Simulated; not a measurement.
# As2Rh2La2, a composed functional: a self-consistent calculation at fixed positions

Program: an electronic-structure code (development build), plane waves with its own PAW datasets. The cell is strained, with displaced atoms. It was generated, and needn't be a real material.

## Input

Lengths are in Å, energies in eV and positions fractional. Keys for the starting density, mixing and convergence are left out.

```yaml
crystal:
  lattice:
    - [-0.012853, 4.094771, -0.019047]
    - [4.304274, -0.012853, -0.104359]
    - [2.332021, 2.074964, -7.596602]
  atoms:
    - { symbol: As, position: [0.998424, 0.007636, 0.994638] }
    - { symbol: As, position: [0.735127, 0.234165, 0.50863] }
    - { symbol: Rh, position: [0.166223, 0.182613, 0.641746] }
    - { symbol: Rh, position: [0.918773, 0.413295, 0.187626] }
    - { symbol: La, position: [0.593035, 0.599763, 0.834274] }
    - { symbol: La, position: [0.310927, 0.840795, 0.350831] }
kpoints:
  mp_grid: { grid: [3, 3, 2], shift: [0, 0, 0] }
magnetization:
  spin_polarized: false
scf:
  occupations: { method: fermi_dirac }
hamiltonian:
  pseudopotentials: { kind: paw }
  xc:
    exchange: hjs_pbesol
    correlation: pbesol
    exx: { coeff: 0.2, omega: 0.231 }
basis:
  ecutwfc: 420
```

## Result

The hybrid ran on the mesh above. Its free energy and density were then corrected to a 5×5×3 mesh, by adding the change that a PBEsol run showed between the two meshes.

- Free energy: -34730.5009 eV per cell, -5788.4168 eV per atom (its zero depends on the PAW datasets)
- Valence electrons: 86
- k-points at the start of the run: 10
- Spin: not polarised

Electrons near each atom are the smooth valence density's integral over a sphere (radii in Å: As 1.40, Rh 1.40, La 1.40). The spheres may overlap, only waves up to 11 Å⁻¹ are summed, and the values aren't ionic charges.

| Atom | Electrons |
|---|---|
| As 1 | 14.17 |
| As 2 | 14.68 |
| Rh 3 | 16.64 |
| Rh 4 | 16.37 |
| La 5 | 8.15 |
| La 6 | 8.18 |

Long-wave Fourier components of the smooth valence density, as its integral over the cell times exp(-iG·r), in electrons:

| h k l | d, Å | Re | Im |
|---|---|---|---|
| 0 0 1 | 7.528 | -4.65 | -0.60 |
| 0 1 1 | 4.189 | 3.29 | 23.4 |
| 0 1 0 | 4.082 | 5.64 | -22.6 |
| 1 0 1 | 3.961 | 18.6 | -4.70 |
| 1 0 0 | 3.942 | 21.4 | 4.69 |
| 0 0 2 | 3.764 | 6.93 | -11.6 |
| 0 1 2 | 3.348 | -2.99 | -5.08 |
| 0 1 -1 | 3.189 | -4.29 | 5.22 |
| 1 0 2 | 3.187 | 0.77 | -7.88 |
| 1 0 -1 | 3.158 | 3.90 | 7.76 |
| 1 -1 0 | 2.975 | -0.01 | 1.56 |
| 1 1 1 | 2.956 | 0.10 | -0.08 |
| 1 -1 -1 | 2.793 | 13.9 | -22.2 |
| 1 1 2 | 2.790 | 13.9 | 23.6 |

This state isn't known to be the ground state.
